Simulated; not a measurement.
# Sb2SmCo2, PBE: a self-consistent calculation at fixed positions

Program: an electronic-structure code (development build), plane waves with its own PAW datasets. The cell is a known structure type with other elements put in, then strained and with its atoms displaced. It was generated, and needn't be a real material.

## Input

Lengths are in Å, energies in eV and positions fractional. Keys for the starting density, mixing and convergence are left out.

```yaml
crystal:
  lattice:
    - [0.163334, 4.099987, 0.103718]
    - [4.25324, 0.163334, 0.039345]
    - [2.159056, 2.001882, -5.22879]
  atoms:
    - { symbol: Sb, position: [0.383051, 0.371411, 0.244491] }
    - { symbol: Sb, position: [0.602808, 0.616695, 0.755191] }
    - { symbol: Sm, position: [0.998881, 0.005673, 0.001543] }
    - { symbol: Co, position: [0.745084, 0.249227, 0.509591] }
    - { symbol: Co, position: [0.257747, 0.739559, 0.506323] }
kpoints:
  mp_grid: { grid: [5, 5, 4], shift: [0.0, 0.0, 0.0] }
magnetization:
  spin_polarized: false
scf:
  occupations: { method: fermi_dirac }
  lower_state_search: "off"
hamiltonian:
  pseudopotentials: { kind: paw }
  xc: pbe
basis:
  ecutwfc: 420
```

## Result

- Free energy: -31462.5273 eV per cell, -6292.5055 eV per atom (its zero depends on the PAW datasets)
- Energy extrapolated to zero smearing: -31462.0801 eV per cell
- Valence electrons: 80
- k-points at the start of the run: 51
- Spin: not polarised

Electrons near each atom are the smooth valence density's integral over a sphere (radii in Å: Sb 1.40, Sm 1.40, Co 1.39). The spheres may overlap, only waves up to 11 Å⁻¹ are summed, and the values aren't ionic charges.

| Atom | Electrons |
|---|---|
| Sb 1 | 13.54 |
| Sb 2 | 13.60 |
| Sm 3 | 13.74 |
| Co 4 | 16.88 |
| Co 5 | 16.93 |

Long-wave Fourier components of the smooth valence density, as its integral over the cell times exp(-iG·r), in electrons:

| h k l | d, Å | Re | Im |
|---|---|---|---|
| 0 0 1 | 5.295 | -17.1 | 1.41 |
| 0 1 0 | 3.960 | -5.45 | -1.01 |
| 0 1 1 | 3.917 | -3.47 | -1.11 |
| 1 0 0 | 3.877 | -6.82 | -0.65 |
| 1 0 1 | 3.752 | -2.49 | -0.70 |
| 1 1 1 | 3.065 | 1.20 | 1.77 |
| 1 -1 0 | 2.836 | 0.47 | 1.56 |
| 1 0 -1 | 2.738 | 19.1 | 0.62 |
| 0 1 -1 | 2.735 | 19.4 | 0.23 |
| 1 1 0 | 2.709 | 33.5 | 0.54 |
| 0 1 2 | 2.693 | 17.3 | 0.08 |
| 0 0 2 | 2.647 | 15.0 | -2.55 |
| 1 0 2 | 2.609 | 18.3 | 0.49 |
| 1 1 2 | 2.599 | 29.9 | -2.15 |

This state isn't known to be the ground state.
